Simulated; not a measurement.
# Au12Cd4, r2SCAN: a self-consistent calculation at fixed positions

Program: an electronic-structure code (development build), plane waves with its own PAW datasets. The cell is a known structure type with other elements put in, at an estimated volume, with no exact symmetry. It was generated, and needn't be a real material.

## Input

Lengths are in Å, energies in eV and positions fractional. Keys for the starting density, mixing and convergence are left out.

```yaml
crystal:
  lattice:
    - [0.0032518, 5.97998535, 0.00585524]
    - [8.93974681, -2.9851455, 0.00062735]
    - [-0.00238832, -0.00586424, -5.99172684]
  atoms:
    - { symbol: Au, position: [0.509643, 0.502604, 0.756505] }
    - { symbol: Au, position: [0.992071, 0.49811, 0.240519] }
    - { symbol: Au, position: [0.490083, 0.494436, 0.249891] }
    - { symbol: Au, position: [0.991877, 0.488598, 0.768161] }
    - { symbol: Cd, position: [0.348895, 0.719825, 0.007492] }
    - { symbol: Cd, position: [0.156018, 0.279523, 0.503375] }
    - { symbol: Cd, position: [0.626954, 0.268357, 0.98472] }
    - { symbol: Cd, position: [0.867975, 0.725874, 0.497135] }
    - { symbol: Au, position: [0.166024, 0.333378, 0.995766] }
    - { symbol: Au, position: [0.316811, 0.668662, 0.515835] }
    - { symbol: Au, position: [0.841134, 0.668455, 0.9963] }
    - { symbol: Au, position: [0.66015, 0.324262, 0.497304] }
    - { symbol: Au, position: [0.185748, 0.998203, 0.690398] }
    - { symbol: Au, position: [0.288766, 0.999886, 0.191243] }
    - { symbol: Au, position: [0.819463, 0.004723, 0.308601] }
    - { symbol: Au, position: [0.693609, 0.002765, 0.81964] }
kpoints:
  mp_grid: { grid: [3, 2, 3], shift: [0.0, 0.5, 0.5] }
magnetization:
  spin_polarized: false
scf:
  occupations: { method: gaussian, width: 0.0534 }
  lower_state_search: "off"
hamiltonian:
  pseudopotentials: { kind: paw }
  xc: r2scan
basis:
  ecutwfc: 500
```

## Result

- Free energy: -191031.4550 eV per cell, -11939.4659 eV per atom (its zero depends on the PAW datasets)
- Energy extrapolated to zero smearing: -191031.4483 eV per cell
- Valence electrons: 308
- k-points at the start of the run: 9
- Spin: not polarised

Electrons near each atom are the smooth valence density's integral over a sphere (radii in Å: Au 1.40, Cd 1.40). The spheres may overlap, only waves up to 11 Å⁻¹ are summed, and the values aren't ionic charges.

| Atom | Electrons |
|---|---|
| Au 1 | 18.15 |
| Au 2 | 18.16 |
| Au 3 | 18.11 |
| Au 4 | 18.23 |
| Cd 5 | 18.69 |
| Cd 6 | 18.71 |
| Cd 7 | 18.71 |
| Cd 8 | 18.68 |
| Au 9 | 18.14 |
| Au 10 | 17.97 |
| Au 11 | 18.08 |
| Au 12 | 18.00 |
| Au 13 | 17.66 |
| Au 14 | 17.66 |
| Au 15 | 17.66 |
| Au 16 | 17.65 |

Long-wave Fourier components of the smooth valence density, as the integral over the cell of the density times exp(-iG·r), in electrons:

| h k l | d, Å | Re | Im |
|---|---|---|---|
| 0 1 0 | 8.941 | -46.5 | -2.83 |
| 0 0 1 | 5.992 | 4.53 | 2.55 |
| 1 0 0 | 5.673 | 4.59 | -3.99 |
| 1 -1 0 | 5.669 | 0.79 | -4.75 |
| 0 1 -1 | 4.979 | -4.01 | 1.54 |
| 0 1 1 | 4.976 | -1.45 | -1.31 |
| 0 2 0 | 4.471 | 26.3 | 0.17 |
| 1 1 0 | 4.224 | 3.29 | 6.20 |
| 1 -2 0 | 4.219 | 1.53 | 1.22 |
| 1 0 -1 | 4.124 | -14.6 | 4.00 |
| 1 -1 -1 | 4.121 | -21.2 | 4.28 |
| 1 0 1 | 4.115 | -19.0 | -1.00 |
| 1 -1 1 | 4.115 | -22.0 | -0.59 |
| 0 2 -1 | 3.584 | 5.10 | 0.15 |

This state isn't known to be the ground state.
